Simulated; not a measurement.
# Mg3Sb2, PBE: a self-consistent calculation at fixed positions

Program: an electronic-structure code (development build), plane waves with its own PAW datasets. The cell is strained, with displaced atoms. It was generated, and needn't be a real material.

## Input

Lengths are in Å, energies in eV and positions fractional. Keys for the starting density, mixing and convergence are left out.

```yaml
crystal:
  lattice:
    - [4.721955, -0.007693, 0.002297]
    - [-2.367639, 4.087063, -0.00281]
    - [0.003632, -0.003033, 7.454555]
  atoms:
    - { symbol: Mg, position: [0.247044, 0.616144, 0.608029] }
    - { symbol: Mg, position: [0.667155, 0.329028, 0.362116] }
    - { symbol: Sb, position: [0.413346, 0.700206, 0.253471] }
    - { symbol: Sb, position: [0.658319, 0.375552, 0.796709] }
    - { symbol: Mg, position: [0.01948, 0.979225, 0.005482] }
kpoints:
  mp_grid: { grid: [5, 5, 3], shift: [0.0, 0.0, 0.0] }
magnetization:
  spin_polarized: false
scf:
  occupations: { method: fermi_dirac }
  lower_state_search: "off"
hamiltonian:
  pseudopotentials: { kind: paw }
  xc: pbe
basis:
  ecutwfc: 420
```

## Result

- Free energy: -18741.5522 eV per cell, -3748.3104 eV per atom (its zero depends on the PAW datasets)
- Energy extrapolated to zero smearing: -18741.5399 eV per cell
- Valence electrons: 60
- k-points at the start of the run: 38
- Spin: not polarised

Electrons near each atom are the smooth valence density's integral over a sphere (radii in Å: Mg 1.40, Sb 1.40). The spheres may overlap, only waves up to 11 Å⁻¹ are summed, and the values aren't ionic charges.

| Atom | Electrons |
|---|---|
| Mg 1 | 8.87 |
| Mg 2 | 8.91 |
| Sb 3 | 13.27 |
| Sb 4 | 13.15 |
| Mg 5 | 8.67 |

Long-wave Fourier components of the smooth valence density, as its integral over the cell times exp(-iG·r), in electrons:

| h k l | d, Å | Re | Im |
|---|---|---|---|
| 0 0 1 | 7.455 | -0.30 | -2.08 |
| 1 -1 0 | 4.094 | -6.75 | -2.95 |
| 0 1 0 | 4.083 | -13.2 | 2.14 |
| 1 0 0 | 4.082 | -11.5 | 1.58 |
| 0 0 2 | 3.727 | -11.2 | 5.90 |
| 1 -1 1 | 3.590 | 24.4 | -5.25 |
| 1 -1 -1 | 3.586 | 2.27 | -5.11 |
| 0 1 -1 | 3.582 | 3.81 | 3.94 |
| 1 0 1 | 3.581 | 4.65 | 9.45 |
| 0 1 1 | 3.580 | 20.6 | -5.75 |
| 1 0 -1 | 3.580 | 12.2 | -2.88 |
| 1 -1 2 | 2.758 | 23.9 | -1.48 |
| 1 -1 -2 | 2.754 | -5.18 | -0.56 |
| 0 1 -2 | 2.754 | 0.31 | 1.87 |

This state isn't known to be the ground state.
